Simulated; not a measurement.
# Pd4Cl8, PBE: a self-consistent calculation at fixed positions

Program: an electronic-structure code (development build), plane waves with its own PAW datasets. The cell is a slab in vacuum. It was generated, and needn't be a real material.

## Input

Lengths are in Å, energies in eV and positions fractional. Keys for the starting density, mixing and convergence are left out.

```yaml
crystal:
  lattice:
    - [11.895029, 0.0, 0.0]
    - [0.127313, 3.372416, 0.0]
    - [0.0, 0.0, 15.951048]
  atoms:
    - { symbol: Pd, position: [0.113531, 0.551873, 0.200828] }
    - { symbol: Pd, position: [0.176794, 0.602985, 0.393724] }
    - { symbol: Pd, position: [0.581004, 0.13332, 0.189288] }
    - { symbol: Pd, position: [0.670733, 0.10372, 0.414791] }
    - { symbol: Cl, position: [0.891696, 0.986444, 0.02246] }
    - { symbol: Cl, position: [0.979187, 0.982547, 0.264571] }
    - { symbol: Cl, position: [0.442174, 0.522904, 0.157758] }
    - { symbol: Cl, position: [0.529929, 0.620028, 0.38414] }
    - { symbol: Cl, position: [0.736752, 0.562182, 0.205882] }
    - { symbol: Cl, position: [0.821614, 0.569022, 0.441038] }
    - { symbol: Cl, position: [0.191576, 0.068539, 0.134173] }
    - { symbol: Cl, position: [0.308564, 0.016496, 0.339351] }
kpoints:
  mp_grid: { grid: [2, 5, 1], shift: [0.0, 0.5, 0.0] }
magnetization:
  spin_polarized: false
scf:
  occupations: { method: fermi_dirac }
  lower_state_search: "off"
hamiltonian:
  pseudopotentials: { kind: paw }
  xc: pbe
basis:
  ecutwfc: 420
```

## Result

- Free energy: -36527.5422 eV per cell, -3043.9619 eV per atom (its zero depends on the PAW datasets)
- Energy extrapolated to zero smearing: -36527.3856 eV per cell
- Valence electrons: 128
- k-points at the start of the run: 6
- Spin: not polarised

Electrons near each atom are the smooth valence density's integral over a sphere (radii in Å: Pd 1.40, Cl 1.28). The spheres may overlap, only waves up to 11 Å⁻¹ are summed, and the values aren't ionic charges.

| Atom | Electrons |
|---|---|
| Pd 1 | 17.39 |
| Pd 2 | 16.97 |
| Pd 3 | 17.18 |
| Pd 4 | 17.05 |
| Cl 5 | 5.89 |
| Cl 6 | 6.13 |
| Cl 7 | 6.26 |
| Cl 8 | 6.14 |
| Cl 9 | 6.10 |
| Cl 10 | 6.11 |
| Cl 11 | 6.38 |
| Cl 12 | 6.14 |

Long-wave Fourier components of the smooth valence density, as its integral over the cell times exp(-iG·r), in electrons:

| h k l | d, Å | Re | Im |
|---|---|---|---|
| 0 0 1 | 15.951 | -15.8 | -91.0 |
| 1 0 0 | 11.887 | -1.23 | 1.11 |
| 1 0 1 | 9.531 | -0.32 | -0.86 |
| 1 0 -1 | 9.531 | 11.2 | -6.79 |
| 0 0 2 | 7.976 | -19.9 | 10.1 |
| 1 0 2 | 6.623 | -0.70 | 12.2 |
| 1 0 -2 | 6.623 | 3.63 | 12.5 |
| 2 0 0 | 5.943 | -9.07 | -42.3 |
| 2 0 1 | 5.569 | -17.4 | 12.5 |
| 2 0 -1 | 5.569 | 54.9 | 10.2 |
| 0 0 3 | 5.317 | -20.4 | -21.1 |
| 1 0 3 | 4.854 | 10.8 | 2.48 |
| 1 0 -3 | 4.854 | 6.06 | -13.0 |
| 2 0 2 | 4.766 | -12.5 | -2.66 |

This state isn't known to be the ground state.
